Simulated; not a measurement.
# ErCo2Si2, PBE +U: a self-consistent calculation at fixed positions

Program: an electronic-structure code (development build), plane waves with its own PAW datasets. The cell is strained, with displaced atoms. It was generated, and needn't be a real material.

## Input

Lengths are in Å, energies in eV and positions fractional. Keys for the starting density, mixing and convergence are left out.

```yaml
crystal:
  lattice:
    - [0.111703, 3.813186, -0.101335]
    - [3.804516, 0.111703, -0.014071]
    - [1.975732, 2.089362, -4.989745]
  atoms:
    - { symbol: Er, position: [0.997758, 0.989605, 0.988655], spin: 3.0 }
    - { symbol: Co, position: [0.721572, 0.279272, 0.484557], spin: 3.0 }
    - { symbol: Co, position: [0.274036, 0.757802, 0.495532], spin: 3.0 }
    - { symbol: Si, position: [0.344179, 0.367927, 0.249272], spin: 0.0 }
    - { symbol: Si, position: [0.611006, 0.593477, 0.763382], spin: 0.0 }
kpoints:
  mp_grid: { grid: [5, 5, 4], shift: [0.5, 0.0, 0.0] }
magnetization:
  spin_polarized: true
scf:
  occupations: { method: fermi_dirac }
hamiltonian:
  pseudopotentials: { kind: paw }
  xc: pbe
  hubbard:
    projectors: all-electron-ortho-atomic
    sites:
      - { species: Co, l: d, u: 4.89, j: 0.95 }
      - { species: Er, l: f, u: 5.34, j: 0.65 }
basis:
  ecutwfc: 420
```

## Result

- Free energy: -23609.7094 eV per cell, -4721.9419 eV per atom (its zero depends on the PAW datasets)
- Energy extrapolated to zero smearing: -23609.6808 eV per cell
- Valence electrons: 64
- k-points at the start of the run: 51
- Spin: collinear
- Total spin moment of the cell: about 3.0 μB

Electrons near each atom are the smooth valence density's integral over a sphere (radii in Å: Er 1.40, Co 1.39, Si 1.40). The spheres may overlap, only waves up to 11 Å⁻¹ are summed, and the values aren't ionic charges. The spin moments are the program's own, from other spheres that don't overlap.

| Atom | Electrons | Spin moment, μB |
|---|---|---|
| Er 1 | 20.01 | 3.01 |
| Co 2 | 17.16 | 1.47 |
| Co 3 | 17.12 | -1.51 |
| Si 4 | 4.04 | -0.01 |
| Si 5 | 3.90 | 0.00 |

Long-wave Fourier components of the smooth valence density, as its integral over the cell times exp(-iG·r), in electrons:

| h k l | d, Å | Re | Im |
|---|---|---|---|
| 0 0 1 | 4.927 | -11.5 | -0.59 |
| 1 0 1 | 3.613 | 18.8 | 1.51 |
| 0 1 1 | 3.551 | 14.4 | 1.95 |
| 0 1 0 | 3.539 | 11.6 | 0.94 |
| 1 0 0 | 3.489 | 9.21 | -0.14 |
| 1 1 1 | 2.771 | -8.87 | 3.42 |
| 1 -1 0 | 2.613 | -8.24 | -3.60 |
| 1 0 2 | 2.553 | 8.05 | 1.30 |
| 0 1 2 | 2.491 | 13.0 | 2.62 |
| 0 1 -1 | 2.479 | 15.3 | -0.35 |
| 0 0 2 | 2.463 | 33.3 | 4.66 |
| 1 1 2 | 2.459 | 34.2 | 3.19 |
| 1 0 -1 | 2.425 | 15.7 | -0.70 |
| 1 1 0 | 2.373 | 33.6 | -1.30 |

This state isn't known to be the ground state. An open f shell has many self-consistent states, and a run often ends in a higher one.
